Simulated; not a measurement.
# Nb2Nd2O8, PBE: a self-consistent calculation at fixed positions

Program: an electronic-structure code (development build), plane waves with its own PAW datasets. The cell is strained, with displaced atoms. It was generated, and needn't be a real material.

## Input

Lengths are in Å, energies in eV and positions fractional. Keys for the starting density, mixing and convergence are left out.

```yaml
crystal:
  lattice:
    - [-0.06724, 5.397164, -0.048997]
    - [5.653407, -0.06724, -0.058052]
    - [2.855467, 2.717615, -5.809359]
  atoms:
    - { symbol: Nb, position: [0.367005, 0.155514, 0.72679] }
    - { symbol: Nb, position: [0.627157, 0.846699, 0.267673] }
    - { symbol: Nd, position: [0.852406, 0.615593, 0.780308] }
    - { symbol: Nd, position: [0.165201, 0.377324, 0.245222] }
    - { symbol: O, position: [0.194524, 0.405756, 0.576865] }
    - { symbol: O, position: [0.88709, 0.195065, 0.080786] }
    - { symbol: O, position: [0.707951, 0.031781, 0.579016] }
    - { symbol: O, position: [0.558617, 0.697108, 0.088576] }
    - { symbol: O, position: [0.748387, 0.608852, 0.467571] }
    - { symbol: O, position: [0.1411, 0.783436, 0.928567] }
    - { symbol: O, position: [0.286501, 0.937991, 0.428579] }
    - { symbol: O, position: [0.444326, 0.277115, 0.930789] }
kpoints:
  mp_grid: { grid: [4, 4, 3], shift: [0.5, 0.5, 0.0] }
magnetization:
  spin_polarized: false
scf:
  occupations: { method: fermi_dirac }
  lower_state_search: "off"
hamiltonian:
  pseudopotentials: { kind: paw }
  xc: pbe
basis:
  ecutwfc: 420
```

## Result

- Free energy: -28318.1277 eV per cell, -2359.8440 eV per atom (its zero depends on the PAW datasets)
- Energy extrapolated to zero smearing: -28317.4859 eV per cell
- Valence electrons: 102
- k-points at the start of the run: 24
- Spin: not polarised

Electrons near each atom are the smooth valence density's integral over a sphere (radii in Å: Nb 1.40, Nd 1.40, O 0.95). The spheres may overlap, only waves up to 11 Å⁻¹ are summed, and the values aren't ionic charges.

| Atom | Electrons |
|---|---|
| Nb 1 | 11.62 |
| Nb 2 | 11.97 |
| Nd 3 | 11.42 |
| Nd 4 | 11.42 |
| O 5 | 5.72 |
| O 6 | 5.65 |
| O 7 | 5.61 |
| O 8 | 5.75 |
| O 9 | 5.72 |
| O 10 | 5.64 |
| O 11 | 5.66 |
| O 12 | 5.66 |

Long-wave Fourier components of the smooth valence density, as its integral over the cell times exp(-iG·r), in electrons:

| h k l | d, Å | Re | Im |
|---|---|---|---|
| 0 0 1 | 5.754 | -0.88 | 0.60 |
| 0 1 1 | 5.116 | 2.02 | -1.55 |
| 0 1 0 | 5.030 | -1.83 | 1.00 |
| 1 0 1 | 4.920 | 2.95 | 1.95 |
| 1 0 0 | 4.851 | -5.56 | -1.12 |
| 1 -1 0 | 3.951 | 6.36 | 1.67 |
| 1 1 1 | 3.855 | 1.11 | -1.08 |
| 1 -1 -1 | 3.259 | -28.0 | -0.03 |
| 1 -1 1 | 3.255 | 29.5 | -3.62 |
| 1 1 2 | 3.245 | 27.7 | -1.12 |
| 0 1 2 | 3.206 | -8.21 | 1.43 |
| 1 1 0 | 3.162 | -26.3 | -0.84 |
| 1 0 2 | 3.154 | 5.35 | 1.71 |
| 0 1 -1 | 3.143 | -8.04 | 0.28 |

This state isn't known to be the ground state.
